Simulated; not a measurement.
# Ca2GaCuSe4, r2SCAN +U: a self-consistent calculation at fixed positions

Program: an electronic-structure code (development build), plane waves with its own PAW datasets. The cell is a known structure type with other elements put in, then strained and with its atoms displaced. It was generated, and needn't be a real material.

## Input

Lengths are in Å, energies in eV and positions fractional. Keys for the starting density, mixing and convergence are left out.

```yaml
crystal:
  lattice:
    - [-0.055658, 5.821139, 0.038986]
    - [5.793652, -0.055658, -0.006772]
    - [2.875682, 2.844255, -5.827701]
  atoms:
    - { symbol: Ca, position: [0.751472, 0.315938, 0.499408] }
    - { symbol: Ca, position: [0.183463, 0.708142, 0.537481] }
    - { symbol: Ga, position: [0.099004, 0.045848, 0.973712] }
    - { symbol: Cu, position: [0.463201, 0.494023, 0.99967] }
    - { symbol: Se, position: [0.699648, 0.671203, 0.19857] }
    - { symbol: Se, position: [0.377225, 0.911423, 0.753857] }
    - { symbol: Se, position: [0.085598, 0.137707, 0.266163] }
    - { symbol: Se, position: [0.871696, 0.356231, 0.763768] }
kpoints:
  mp_grid: { grid: [4, 4, 3], shift: [0.0, 0.0, 0.5] }
magnetization:
  spin_polarized: false
scf:
  occupations: { method: gaussian, width: 0.2055 }
  lower_state_search: "off"
hamiltonian:
  pseudopotentials: { kind: paw }
  xc: r2scan
  hubbard:
    projectors: all-electron-ortho-atomic
    sites: [{ species: Ga, l: d, u_eff: 7.82 }]
basis:
  ecutwfc: 500
```

## Result

- Free energy: -35982.4977 eV per cell, -4497.8122 eV per atom (its zero depends on the PAW datasets)
- Energy extrapolated to zero smearing: -35982.4977 eV per cell
- Valence electrons: 116
- k-points at the start of the run: 26
- Spin: not polarised

Electrons near each atom are the smooth valence density's integral over a sphere (radii in Å: Ca 1.40, Ga 1.40, Cu 1.40, Se 1.40). The spheres may overlap, only waves up to 11 Å⁻¹ are summed, and the values aren't ionic charges.

| Atom | Electrons |
|---|---|
| Ca 1 | 9.03 |
| Ca 2 | 8.81 |
| Ga 3 | 12.24 |
| Cu 4 | 18.26 |
| Se 5 | 15.18 |
| Se 6 | 15.36 |
| Se 7 | 15.28 |
| Se 8 | 15.50 |

Eigenvalues of the Hubbard occupation matrices (for one spin):

- Ga 3 3d: 1.00 1.00 1.00 1.00 1.00

Long-wave Fourier components of the smooth valence density, as its integral over the cell times exp(-iG·r), in electrons:

| h k l | d, Å | Re | Im |
|---|---|---|---|
| 0 0 1 | 5.843 | 17.4 | 4.45 |
| 1 0 0 | 5.237 | 2.88 | -3.06 |
| 0 1 1 | 5.195 | -1.59 | 2.13 |
| 0 1 0 | 5.186 | -6.07 | -5.38 |
| 1 0 1 | 5.182 | -5.00 | -11.5 |
| 1 -1 0 | 4.146 | 11.7 | -3.81 |
| 1 1 1 | 4.067 | 11.3 | -0.83 |
| 1 -1 -1 | 3.399 | 33.0 | 47.8 |
| 1 -1 1 | 3.364 | 40.6 | -42.9 |
| 1 1 0 | 3.350 | 23.5 | -45.3 |
| 1 1 2 | 3.326 | 39.6 | 44.0 |
| 1 0 -1 | 3.257 | -17.8 | -0.18 |
| 0 1 2 | 3.236 | -3.53 | 7.57 |
| 0 1 -1 | 3.229 | -8.05 | -1.30 |

This state isn't known to be the ground state.
